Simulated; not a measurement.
# I4Tl2Ag2, r2SCAN0: a self-consistent calculation at fixed positions

Program: an electronic-structure code (development build), plane waves with its own PAW datasets. The cell is strained, with displaced atoms. It was generated, and needn't be a real material.

## Input

Lengths are in Å, energies in eV and positions fractional. Keys for the starting density, mixing and convergence are left out.

```yaml
crystal:
  lattice:
    - [-4.084799, 4.06846, 3.742884]
    - [4.118474, -4.109342, 3.824061]
    - [4.085746, 4.11029, -3.787396]
  atoms:
    - { symbol: I, position: [0.687298, 0.184108, 0.863325] }
    - { symbol: I, position: [0.157024, 0.32741, 0.47922] }
    - { symbol: I, position: [0.294262, 0.790278, 0.116804] }
    - { symbol: I, position: [0.831557, 0.66202, 0.527225] }
    - { symbol: Tl, position: [0.280901, 0.251534, 0.010016] }
    - { symbol: Tl, position: [0.718333, 0.72329, 0.991837] }
    - { symbol: Ag, position: [0.249426, 0.755866, 0.502736] }
    - { symbol: Ag, position: [0.731978, 0.229392, 0.517248] }
kpoints:
  mp_grid: { grid: [2, 2, 2], shift: [0, 0, 0] }
magnetization:
  spin_polarized: false
scf:
  occupations: { method: cold, width: 0.0357 }
hamiltonian:
  pseudopotentials: { kind: paw }
  xc: r2scan0
basis:
  ecutwfc: 500
```

## Result

The hybrid ran on the mesh above. Its free energy and density were then corrected to a 3×3×3 mesh, by adding the change that an r2SCAN run showed between the two meshes.

- Free energy: -68235.5555 eV per cell, -8529.4444 eV per atom (its zero depends on the PAW datasets)
- Valence electrons: 132
- k-points at the start of the run: 8
- Spin: not polarised

Electrons near each atom are the smooth valence density's integral over a sphere (radii in Å: I 1.40, Tl 1.40, Ag 1.40). The spheres may overlap, only waves up to 11 Å⁻¹ are summed, and the values aren't ionic charges.

| Atom | Electrons |
|---|---|
| I 1 | 15.18 |
| I 2 | 15.16 |
| I 3 | 15.14 |
| I 4 | 15.16 |
| Tl 5 | 11.14 |
| Tl 6 | 11.14 |
| Ag 7 | 18.05 |
| Ag 8 | 18.08 |

Long-wave Fourier components of the smooth valence density, as its integral over the cell times exp(-iG·r), in electrons:

| h k l | d, Å | Re | Im |
|---|---|---|---|
| 0 0 1 | 5.793 | -20.8 | 3.83 |
| 1 -1 0 | 5.791 | -27.7 | -1.32 |
| 0 1 0 | 5.587 | -3.99 | 0.28 |
| 0 1 -1 | 5.584 | 0.08 | 0.22 |
| 1 0 -1 | 5.537 | 2.07 | -0.31 |
| 1 0 0 | 5.524 | -0.39 | -0.15 |
| 1 -1 -1 | 4.102 | 14.9 | 2.14 |
| 1 -1 1 | 4.089 | 21.3 | -3.53 |
| 1 1 -1 | 3.783 | 3.07 | -2.26 |
| 1 -2 0 | 3.316 | -31.8 | 1.47 |
| 1 -2 1 | 3.312 | 36.7 | -2.08 |
| 0 1 1 | 3.304 | 24.3 | 2.78 |
| 0 1 -2 | 3.302 | -31.8 | 0.59 |
| 1 0 -2 | 3.296 | 20.9 | -1.72 |

This state isn't known to be the ground state.
